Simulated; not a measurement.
# Ni3Se2, PBE with spin-orbit coupling: a self-consistent calculation at fixed positions

Program: an electronic-structure code (development build), plane waves with its own PAW datasets. The cell matches entry 9009243 of the Crystallography Open Database, at 1.044 times its volume per atom.

## Input

Lengths are in Å, energies in eV and positions fractional. Keys for the starting density, mixing and convergence are left out.

```yaml
crystal:
  lattice:
    - [4.29852183, 0.0, 0.0]
    - [-0.03150728, 4.29841025, 0.0]
    - [-0.03150728, -0.03174059, 4.29828852]
  atoms:
    - { symbol: Ni, position: [0.0, 0.25, 0.75], spin: 2, spin_axis: [-0.00733, -0.00738, 0.99995] }
    - { symbol: Ni, position: [0.75, 0.0, 0.25], spin: 2, spin_axis: [-0.00733, -0.00738, 0.99995] }
    - { symbol: Ni, position: [0.25, 0.75, 0.0], spin: 2, spin_axis: [-0.00733, -0.00738, 0.99995] }
    - { symbol: Se, position: [0.26, 0.26, 0.26] }
    - { symbol: Se, position: [0.74, 0.74, 0.74] }
kpoints:
  mp_grid: { grid: [4, 4, 4], shift: [0.5, 0.5, 0.5] }
magnetization:
  noncollinear: true
  spin_orbit: true
scf:
  occupations: { method: fermi_dirac }
hamiltonian:
  pseudopotentials: { kind: paw_fr }
  xc: pbe
basis:
  ecutwfc: 420
```

## Result

- Free energy: -28459.8567 eV per cell, -5691.9713 eV per atom (its zero depends on the PAW datasets)
- Energy extrapolated to zero smearing: -28459.8109 eV per cell
- Valence electrons: 86
- k-points at the start of the run: 64
- Spin: spinor wavefunctions, with every site's spin moment under 0.01 μB

Electrons near each atom are the smooth valence density's integral over a sphere (radii in Å: Ni 1.38, Se 1.40). The spheres may overlap, only waves up to 11 Å⁻¹ are summed, and the values aren't ionic charges.

| Atom | Electrons |
|---|---|
| Ni 1 | 17.79 |
| Ni 2 | 17.79 |
| Ni 3 | 17.79 |
| Se 4 | 15.27 |
| Se 5 | 15.27 |

Long-wave Fourier components of the smooth valence density, as its integral over the cell times exp(-iG·r), in electrons:

| h k l | d, Å | Re | Im |
|---|---|---|---|
| 0 1 0 | 4.298 | 13.9 | 0.00 |
| 1 0 0 | 4.298 | 13.9 | 0.00 |
| 0 0 1 | 4.298 | 13.9 | 0.00 |
| 0 1 -1 | 3.051 | 8.15 | 27.4 |
| 1 -1 0 | 3.051 | 8.15 | 27.4 |
| 1 0 -1 | 3.051 | 8.15 | -27.4 |
| 1 1 0 | 3.028 | -7.94 | 0.00 |
| 0 1 1 | 3.028 | -7.94 | 0.00 |
| 1 0 1 | 3.028 | -7.94 | 0.00 |
| 1 1 -1 | 2.488 | -13.5 | 0.00 |
| 1 -1 1 | 2.488 | -13.5 | 0.00 |
| 1 -1 -1 | 2.488 | -13.5 | 0.00 |
| 1 1 1 | 2.463 | 40.1 | 0.00 |
| 0 2 0 | 2.149 | -27.6 | 0.00 |

This state isn't known to be the ground state.
